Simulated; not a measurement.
# NH2, a composed functional: a self-consistent calculation at fixed positions

Program: an electronic-structure code (development build), plane waves with its own PAW datasets. The system is an isolated atom, molecule or cluster in a periodic box.

## Input

Lengths are in Å, energies in eV and positions fractional. Keys for the starting density, mixing and convergence are left out.

```yaml
crystal:
  lattice:
    - [9.722578, 0.0, 0.0]
    - [0.0, 9.273347, 0.0]
    - [0.0, 0.0, 9.992737]
  atoms:
    - { symbol: "N", position: [0.545968733, 0.48383288, 0.537639348], spin: 1.0 }
    - { symbol: H, position: [0.560142666, 0.51616712, 0.446824058] }
    - { symbol: H, position: [0.439857334, 0.485771364, 0.553175942] }
kpoints:
  mp_grid: { grid: [1, 1, 1], shift: [0.0, 0.0, 0.0] }
magnetization:
  spin_polarized: true
scf:
  occupations: { method: gaussian, width: 0.1323 }
hamiltonian:
  pseudopotentials: { kind: paw }
  xc: { exchange: { slater: 0.59, rpw86: 0.41 }, correlation: lyp }
basis:
  ecutwfc: 420
```

## Result

- Free energy: -405.0434 eV per cell, -135.0145 eV per atom (its zero depends on the PAW datasets)
- Energy extrapolated to zero smearing: -405.0434 eV per cell
- Valence electrons: 7
- k-points at the start of the run: 1
- Spin: collinear
- Total spin moment of the cell: about 1.0 μB

Electrons near each atom are the smooth valence density's integral over a sphere (radii in Å: N 1.02, H 0.66). The spheres may overlap, only waves up to 11 Å⁻¹ are summed, and the values aren't ionic charges. The spin moments are the program's own, from other spheres that don't overlap.

| Atom | Electrons | Spin moment, μB |
|---|---|---|
| N 1 | 4.97 | 0.21 |
| H 2 | 1.06 | 0.00 |
| H 3 | 0.91 | 0.00 |

Long-wave Fourier components of the smooth valence density, as its integral over the cell times exp(-iG·r), in electrons:

| h k l | d, Å | Re | Im |
|---|---|---|---|
| 0 0 1 | 9.993 | -6.46 | 1.26 |
| 1 0 0 | 9.723 | -6.35 | 1.51 |
| 0 1 0 | 9.273 | -6.62 | -0.53 |
| 1 0 1 | 6.968 | 5.66 | -2.53 |
| 1 0 -1 | 6.968 | 6.08 | -0.26 |
| 0 1 1 | 6.797 | 6.30 | -0.69 |
| 0 1 -1 | 6.797 | 5.94 | 1.67 |
| 1 1 0 | 6.710 | 6.13 | -0.94 |
| 1 -1 0 | 6.710 | 5.90 | -1.90 |
| 1 1 1 | 5.571 | -5.64 | 1.98 |
| 1 1 -1 | 5.571 | -5.71 | -0.24 |
| 1 -1 1 | 5.571 | -5.10 | 2.78 |
| 1 -1 -1 | 5.571 | -5.82 | 0.73 |
| 0 0 2 | 4.996 | 5.08 | -2.11 |

This state isn't known to be the ground state.
